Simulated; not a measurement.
# CsTe, HSE06: a self-consistent calculation at fixed positions

Program: an electronic-structure code (development build), plane waves with its own PAW datasets. The cell is a known structure type with other elements put in, at an estimated volume. It was generated, and needn't be a real material.

## Input

Lengths are in Å, energies in eV and positions fractional. Keys for the starting density, mixing and convergence are left out.

```yaml
crystal:
  lattice:
    - [0.0, 3.158602, 3.158602]
    - [3.158602, 0.0, 3.158602]
    - [3.158602, 3.158602, 0.0]
  atoms:
    - { symbol: Cs, position: [0.0, 0.0, 0.0] }
    - { symbol: Te, position: [0.5, 0.5, 0.5] }
kpoints:
  mp_grid: { grid: [3, 3, 3], shift: [0, 0, 0] }
magnetization:
  spin_polarized: false
scf:
  occupations: { method: fermi_dirac }
hamiltonian:
  pseudopotentials: { kind: paw }
  xc: hse06
basis:
  ecutwfc: 420
```

## Result

The hybrid ran on the mesh above. Its free energy and density were then corrected to a 5×5×5 mesh, by adding the change that a PBE run showed between the two meshes.

- Free energy: -12658.7171 eV per cell, -6329.3586 eV per atom (its zero depends on the PAW datasets)
- Valence electrons: 25
- k-points at the start of the run: 4
- Spin: not polarised

Electrons near each atom are the smooth valence density's integral over a sphere (radii in Å: Cs 1.40, Te 1.40). The spheres may overlap, only waves up to 11 Å⁻¹ are summed, and the values aren't ionic charges.

| Atom | Electrons |
|---|---|
| Cs 1 | 6.83 |
| Te 2 | 14.25 |

Long-wave Fourier components of the smooth valence density, as the integral over the cell of the density times exp(-iG·r), in electrons:

| h k l | d, Å | Re | Im |
|---|---|---|---|
| 0 0 1 | 3.647 | -6.82 | 0.00 |
| 0 1 0 | 3.647 | -6.82 | 0.00 |
| 1 0 0 | 3.647 | -6.82 | 0.00 |
| 1 1 1 | 3.647 | -6.82 | 0.00 |
| 0 1 1 | 3.159 | 13.2 | 0.00 |
| 1 0 1 | 3.159 | 13.2 | 0.00 |
| 1 1 0 | 3.159 | 13.2 | 0.00 |
| 0 1 -1 | 2.233 | 8.04 | 0.00 |
| 1 0 -1 | 2.233 | 8.04 | 0.00 |
| 1 1 2 | 2.233 | 8.04 | 0.00 |
| 1 2 1 | 2.233 | 8.04 | 0.00 |
| 1 -1 0 | 2.233 | 8.04 | 0.00 |
| 2 1 1 | 2.233 | 8.04 | 0.00 |
| 0 1 2 | 1.905 | -5.17 | 0.00 |

This state isn't known to be the ground state.
